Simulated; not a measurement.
# V2Cd, a composed functional: a self-consistent calculation at fixed positions

Program: an electronic-structure code (development build), plane waves with its own PAW datasets. The cell is a known structure type with other elements put in, then strained and with its atoms displaced. It was generated, and needn't be a real material.

## Input

Lengths are in Å, energies in eV and positions fractional. Keys for the starting density, mixing and convergence are left out.

```yaml
crystal:
  lattice:
    - [0.002276, 2.902347, 0.000186]
    - [2.906164, 0.002276, 0.004224]
    - [1.444327, 1.451876, -6.811635]
  atoms:
    - { symbol: V, position: [0.390309, 0.363953, 0.339986] }
    - { symbol: V, position: [0.805186, 0.59671, 0.667961] }
    - { symbol: Cd, position: [0.951309, 0.032615, 0.972488] }
kpoints:
  mp_grid: { grid: [6, 6, 3], shift: [0.0, 0.0, 0.0] }
magnetization:
  spin_polarized: false
scf:
  occupations: { method: tetrahedron }
  lower_state_search: "off"
hamiltonian:
  pseudopotentials: { kind: paw }
  xc: { exchange: r2scan, correlation: pbe }
basis:
  ecutwfc: 500
```

## Result

- Free energy: -14098.8223 eV per cell, -4699.6074 eV per atom (its zero depends on the PAW datasets)
- Valence electrons: 46
- k-points at the start of the run: 56
- Spin: not polarised

Electrons near each atom are the smooth valence density's integral over a sphere (radii in Å: V 1.40, Cd 1.40). The spheres may overlap, only waves up to 11 Å⁻¹ are summed, and the values aren't ionic charges.

| Atom | Electrons |
|---|---|
| V 1 | 11.73 |
| V 2 | 11.90 |
| Cd 3 | 18.93 |

Long-wave Fourier components of the smooth valence density, as its integral over the cell times exp(-iG·r), in electrons:

| h k l | d, Å | Re | Im |
|---|---|---|---|
| 0 0 1 | 6.814 | 5.91 | 3.46 |
| 0 0 2 | 3.407 | 5.29 | 5.37 |
| 0 1 0 | 2.844 | 1.04 | -4.09 |
| 0 1 1 | 2.841 | 10.1 | -0.74 |
| 1 0 0 | 2.839 | 9.04 | 6.32 |
| 1 0 1 | 2.839 | 2.76 | 12.5 |
| 0 1 -1 | 2.451 | 23.8 | -2.25 |
| 1 0 -1 | 2.446 | 22.4 | -5.89 |
| 1 0 2 | 2.446 | 19.7 | -1.43 |
| 0 1 2 | 2.445 | 24.2 | 2.56 |
| 0 0 3 | 2.271 | 22.2 | 4.28 |
| 1 1 1 | 2.055 | 19.3 | -3.15 |
| 1 -1 0 | 2.052 | 15.5 | -1.90 |
| 0 1 -2 | 1.991 | 5.12 | -5.25 |

This state isn't known to be the ground state.
